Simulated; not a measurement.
# H3MgK, LDA with spin-orbit coupling: a self-consistent calculation at fixed positions

Program: an electronic-structure code (development build), plane waves with its own PAW datasets. The cell matches entry 1539294 of the Crystallography Open Database, at 1.047 times its volume per atom.

## Input

Lengths are in Å, energies in eV and positions fractional. Keys for the starting density, mixing and convergence are left out.

```yaml
crystal:
  lattice:
    - [4.0865992, 0.0, 0.0]
    - [0.0, 4.0865992, 0.0]
    - [0.0, 0.0, 4.0865992]
  atoms:
    - { symbol: H, position: [0.0, 0.5, 0.5] }
    - { symbol: H, position: [0.5, 0.0, 0.5] }
    - { symbol: H, position: [0.5, 0.5, 0.0] }
    - { symbol: Mg, position: [0.5, 0.5, 0.5] }
    - { symbol: K, position: [0.0, 0.0, 0.0] }
kpoints:
  mp_grid: { grid: [5, 5, 5], shift: [0.0, 0.0, 0.0] }
magnetization:
  noncollinear: true
  spin_orbit: true
scf:
  occupations: { method: fermi_dirac }
hamiltonian:
  pseudopotentials: { kind: paw_fr }
  xc: lda
basis:
  ecutwfc: 420
```

## Result

- Free energy: -3446.2739 eV per cell, -689.2548 eV per atom (its zero depends on the PAW datasets)
- Energy extrapolated to zero smearing: -3446.2739 eV per cell
- Valence electrons: 22
- k-points at the start of the run: 10
- Spin: spinor wavefunctions, with every site's spin moment under 0.01 μB

Electrons near each atom are the smooth valence density's integral over a sphere (radii in Å: H 0.66, Mg 1.40, K 1.40). The spheres may overlap, only waves up to 11 Å⁻¹ are summed, and the values aren't ionic charges.

| Atom | Electrons |
|---|---|
| H 1 | 0.63 |
| H 2 | 0.63 |
| H 3 | 0.63 |
| Mg 4 | 8.97 |
| K 5 | 7.85 |

Long-wave Fourier components of the smooth valence density, as its integral over the cell times exp(-iG·r), in electrons:

| h k l | d, Å | Re | Im |
|---|---|---|---|
| 0 0 1 | 4.087 | -2.55 | 0.00 |
| 0 1 0 | 4.087 | -2.55 | 0.00 |
| 1 0 0 | 4.087 | -2.55 | 0.00 |
| 0 1 1 | 2.890 | 11.1 | 0.00 |
| 0 1 -1 | 2.890 | 11.1 | 0.00 |
| 1 0 1 | 2.890 | 11.1 | 0.00 |
| 1 0 -1 | 2.890 | 11.1 | 0.00 |
| 1 1 0 | 2.890 | 11.1 | 0.00 |
| 1 -1 0 | 2.890 | 11.1 | 0.00 |
| 1 1 1 | 2.359 | -0.69 | 0.00 |
| 1 1 -1 | 2.359 | -0.69 | 0.00 |
| 1 -1 1 | 2.359 | -0.69 | 0.00 |
| 1 -1 -1 | 2.359 | -0.69 | 0.00 |
| 0 0 2 | 2.043 | 10.3 | 0.00 |

This state isn't known to be the ground state.
